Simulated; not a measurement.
# Cd2Cr4O8, PBE +U: a self-consistent calculation at fixed positions

Program: an electronic-structure code (development build), plane waves with its own PAW datasets. The cell matches entry 9012052 of the Crystallography Open Database, at 1.041 times its volume per atom.

## Input

Lengths are in Å, energies in eV and positions fractional. Keys for the starting density, mixing and convergence are left out.

```yaml
crystal:
  lattice:
    - [0.0, 4.35631198, 4.35631198]
    - [4.35631198, 0.0, 4.35631198]
    - [4.35631198, 4.35631198, 0.0]
  atoms:
    - { symbol: Cd, position: [0.0, 0.0, 0.0] }
    - { symbol: Cd, position: [0.25, 0.25, 0.25] }
    - { symbol: Cr, position: [0.625, 0.625, 0.625] }
    - { symbol: Cr, position: [0.125, 0.625, 0.625] }
    - { symbol: Cr, position: [0.625, 0.625, 0.125] }
    - { symbol: Cr, position: [0.625, 0.125, 0.625] }
    - { symbol: O, position: [0.3896, 0.3896, 0.3896] }
    - { symbol: O, position: [0.4188, 0.8604, 0.8604] }
    - { symbol: O, position: [0.3896, 0.3896, 0.8312] }
    - { symbol: O, position: [0.8604, 0.4188, 0.8604] }
    - { symbol: O, position: [0.8312, 0.3896, 0.3896] }
    - { symbol: O, position: [0.8604, 0.8604, 0.8604] }
    - { symbol: O, position: [0.3896, 0.8312, 0.3896] }
    - { symbol: O, position: [0.8604, 0.8604, 0.4188] }
kpoints:
  mp_grid: { grid: [4, 4, 4], shift: [0.0, 0.0, 0.0] }
magnetization:
  spin_polarized: true
scf:
  occupations: { method: fermi_dirac }
hamiltonian:
  pseudopotentials: { kind: paw }
  xc: pbe
  hubbard:
    projectors: all-electron-ortho-atomic
    sites: [{ species: Cr, l: d, u_eff: 4.16 }]
basis:
  ecutwfc: 420
```

## Result

- Free energy: -34554.5335 eV per cell, -2468.1810 eV per atom (its zero depends on the PAW datasets)
- Energy extrapolated to zero smearing: -34554.5335 eV per cell
- Valence electrons: 144
- k-points at the start of the run: 8
- Spin: collinear
- Total spin moment of the cell: about 12.0 μB

Electrons near each atom are the smooth valence density's integral over a sphere (radii in Å: Cd 1.40, Cr 1.40, O 0.95). The spheres may overlap, only waves up to 11 Å⁻¹ are summed, and the values aren't ionic charges. The spin moments are the program's own, from other spheres that don't overlap.

| Atom | Electrons | Spin moment, μB |
|---|---|---|
| Cd 1 | 18.99 | 0.00 |
| Cd 2 | 18.99 | 0.00 |
| Cr 3 | 13.60 | 2.59 |
| Cr 4 | 13.60 | 2.59 |
| Cr 5 | 13.60 | 2.59 |
| Cr 6 | 13.60 | 2.59 |
| O 7 | 5.72 | -0.06 |
| O 8 | 5.72 | -0.06 |
| O 9 | 5.72 | -0.06 |
| O 10 | 5.72 | -0.06 |
| O 11 | 5.72 | -0.06 |
| O 12 | 5.72 | -0.06 |
| O 13 | 5.72 | -0.06 |
| O 14 | 5.72 | -0.06 |

Long-wave Fourier components of the smooth valence density, as its integral over the cell times exp(-iG·r), in electrons:

| h k l | d, Å | Re | Im |
|---|---|---|---|
| 0 0 1 | 5.030 | -3.82 | 3.82 |
| 0 1 0 | 5.030 | -3.82 | 3.82 |
| 1 0 0 | 5.030 | -3.82 | 3.82 |
| 1 1 1 | 5.030 | -3.82 | -3.82 |
| 0 1 -1 | 3.080 | 28.6 | 0.00 |
| 1 0 -1 | 3.080 | 28.6 | 0.00 |
| 1 1 2 | 3.080 | 28.6 | 0.00 |
| 1 2 1 | 3.080 | 28.6 | 0.00 |
| 1 -1 0 | 3.080 | 28.6 | 0.00 |
| 2 1 1 | 3.080 | 28.6 | 0.00 |
| 0 1 2 | 2.627 | 23.1 | 23.1 |
| 0 2 1 | 2.627 | 23.1 | 23.1 |
| 1 0 2 | 2.627 | 23.1 | 23.1 |
| 1 1 -1 | 2.627 | 23.1 | -23.1 |

This state isn't known to be the ground state.
